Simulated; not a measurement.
# In2Fe2O6, r2SCAN: a self-consistent calculation at fixed positions

Program: an electronic-structure code (development build), plane waves with its own PAW datasets. The cell is strained, with displaced atoms. It was generated, and needn't be a real material.

## Input

Lengths are in Å, energies in eV and positions fractional. Keys for the starting density, mixing and convergence are left out.

```yaml
crystal:
  lattice:
    - [3.548598, -0.036688, 0.005612]
    - [-1.806071, 2.874114, -0.017337]
    - [0.020536, -0.061402, 12.129646]
  atoms:
    - { symbol: In, position: [0.986851, 0.976928, 0.003421] }
    - { symbol: In, position: [0.992469, 0.989208, 0.499817] }
    - { symbol: Fe, position: [0.660497, 0.34852, 0.239284] }
    - { symbol: Fe, position: [0.371578, 0.681007, 0.742043] }
    - { symbol: O, position: [0.619787, 0.322809, 0.088464] }
    - { symbol: O, position: [0.363046, 0.689041, 0.581204] }
    - { symbol: O, position: [0.65876, 0.324303, 0.408038] }
    - { symbol: O, position: [0.319985, 0.667064, 0.915307] }
    - { symbol: O, position: [0.999839, 0.018114, 0.246077] }
    - { symbol: O, position: [0.989222, 0.98809, 0.754849] }
kpoints:
  mp_grid: { grid: [6, 6, 2], shift: [0.0, 0.5, 0.5] }
magnetization:
  spin_polarized: false
scf:
  occupations: { method: fermi_dirac }
  lower_state_search: "off"
hamiltonian:
  pseudopotentials: { kind: paw }
  xc: r2scan
basis:
  ecutwfc: 500
```

## Result

- Free energy: -23603.4511 eV per cell, -2360.3451 eV per atom (its zero depends on the PAW datasets)
- Energy extrapolated to zero smearing: -23603.2729 eV per cell
- Valence electrons: 94
- k-points at the start of the run: 36
- Spin: not polarised

Electrons near each atom are the smooth valence density's integral over a sphere (radii in Å: In 1.40, Fe 1.40, O 0.95). The spheres may overlap, only waves up to 11 Å⁻¹ are summed, and the values aren't ionic charges.

| Atom | Electrons |
|---|---|
| In 1 | 11.45 |
| In 2 | 11.43 |
| Fe 3 | 16.17 |
| Fe 4 | 15.94 |
| O 5 | 5.76 |
| O 6 | 5.71 |
| O 7 | 5.66 |
| O 8 | 5.65 |
| O 9 | 5.62 |
| O 10 | 5.62 |

Long-wave Fourier components of the smooth valence density, as its integral over the cell times exp(-iG·r), in electrons:

| h k l | d, Å | Re | Im |
|---|---|---|---|
| 0 0 1 | 12.129 | 0.59 | -0.73 |
| 0 0 2 | 6.065 | -7.38 | -3.41 |
| 0 0 3 | 4.043 | -1.51 | -0.66 |
| 1 -1 0 | 3.043 | 7.42 | -0.57 |
| 0 0 4 | 3.032 | 35.6 | 4.10 |
| 1 0 0 | 2.985 | -0.56 | 2.04 |
| 1 -1 1 | 2.957 | -27.9 | -2.59 |
| 1 -1 -1 | 2.946 | 28.9 | -1.86 |
| 1 0 -1 | 2.900 | -24.0 | 1.57 |
| 1 0 1 | 2.897 | 24.8 | -1.07 |
| 0 1 0 | 2.855 | 4.23 | 2.40 |
| 0 1 -1 | 2.785 | 26.9 | -2.67 |
| 0 1 1 | 2.773 | -27.7 | 0.89 |
| 1 -1 2 | 2.729 | 9.28 | -1.38 |

This state isn't known to be the ground state.
